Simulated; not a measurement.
# LaO9, r2SCAN: a self-consistent calculation at fixed positions

Program: an electronic-structure code (development build), plane waves with its own PAW datasets. The cell is a known structure type with other elements put in, then strained and with its atoms displaced. It was generated, and needn't be a real material.

## Input

Lengths are in Å, energies in eV and positions fractional. Keys for the starting density, mixing and convergence are left out.

```yaml
crystal:
  lattice:
    - [5.33848, 3.09849, 1.390732]
    - [-5.254862, 2.999279, 1.288255]
    - [-0.04411, -6.128994, 1.409633]
  atoms:
    - { symbol: La, position: [0.275823, 0.273175, 0.277489] }
    - { symbol: O, position: [0.559846, 0.156411, 0.159933] }
    - { symbol: O, position: [0.143738, 0.552529, 0.14333] }
    - { symbol: O, position: [0.156005, 0.147836, 0.559756] }
    - { symbol: O, position: [0.599413, 0.857204, 0.855157] }
    - { symbol: O, position: [0.850369, 0.598521, 0.8489] }
    - { symbol: O, position: [0.855167, 0.85051, 0.599204] }
    - { symbol: O, position: [0.425136, 0.885698, 0.888253] }
    - { symbol: O, position: [0.89063, 0.427678, 0.892638] }
    - { symbol: O, position: [0.872887, 0.875414, 0.410253] }
kpoints:
  mp_grid: { grid: [5, 5, 5], shift: [0.0, 0.0, 0.5] }
magnetization:
  spin_polarized: false
scf:
  occupations: { method: fermi_dirac }
  lower_state_search: "off"
hamiltonian:
  pseudopotentials: { kind: paw }
  xc: r2scan
basis:
  ecutwfc: 500
```

## Result

- Free energy: -11362.3474 eV per cell, -1136.2347 eV per atom (its zero depends on the PAW datasets)
- Energy extrapolated to zero smearing: -11362.2194 eV per cell
- Valence electrons: 65
- k-points at the start of the run: 63
- Spin: not polarised

Electrons near each atom are the smooth valence density's integral over a sphere (radii in Å: La 1.40, O 0.95). The spheres may overlap, only waves up to 11 Å⁻¹ are summed, and the values aren't ionic charges.

| Atom | Electrons |
|---|---|
| La 1 | 8.11 |
| O 2 | 6.01 |
| O 3 | 6.24 |
| O 4 | 6.05 |
| O 5 | 5.97 |
| O 6 | 5.94 |
| O 7 | 5.91 |
| O 8 | 6.34 |
| O 9 | 6.53 |
| O 10 | 6.30 |

Long-wave Fourier components of the smooth valence density, as its integral over the cell times exp(-iG·r), in electrons:

| h k l | d, Å | Re | Im |
|---|---|---|---|
| 1 0 -1 | 5.341 | 4.05 | -0.06 |
| 1 -1 0 | 5.295 | 4.03 | -0.58 |
| 0 1 -1 | 5.254 | 4.04 | 0.26 |
| 0 0 1 | 3.756 | 5.16 | 2.68 |
| 1 0 0 | 3.752 | 4.80 | 3.44 |
| 0 1 0 | 3.695 | 4.72 | 3.20 |
| 2 -1 -1 | 3.083 | -10.8 | -3.66 |
| 1 -1 1 | 3.078 | -22.3 | -1.16 |
| 1 1 -2 | 3.059 | -10.2 | 3.37 |
| 1 -1 -1 | 3.049 | -22.0 | 2.23 |
| 1 -2 1 | 3.033 | -10.6 | 3.56 |
| 1 1 -1 | 3.029 | -21.7 | -1.75 |
| 2 -1 0 | 2.671 | 12.5 | -3.69 |
| 2 0 -2 | 2.671 | 16.4 | 0.19 |

This state isn't known to be the ground state.
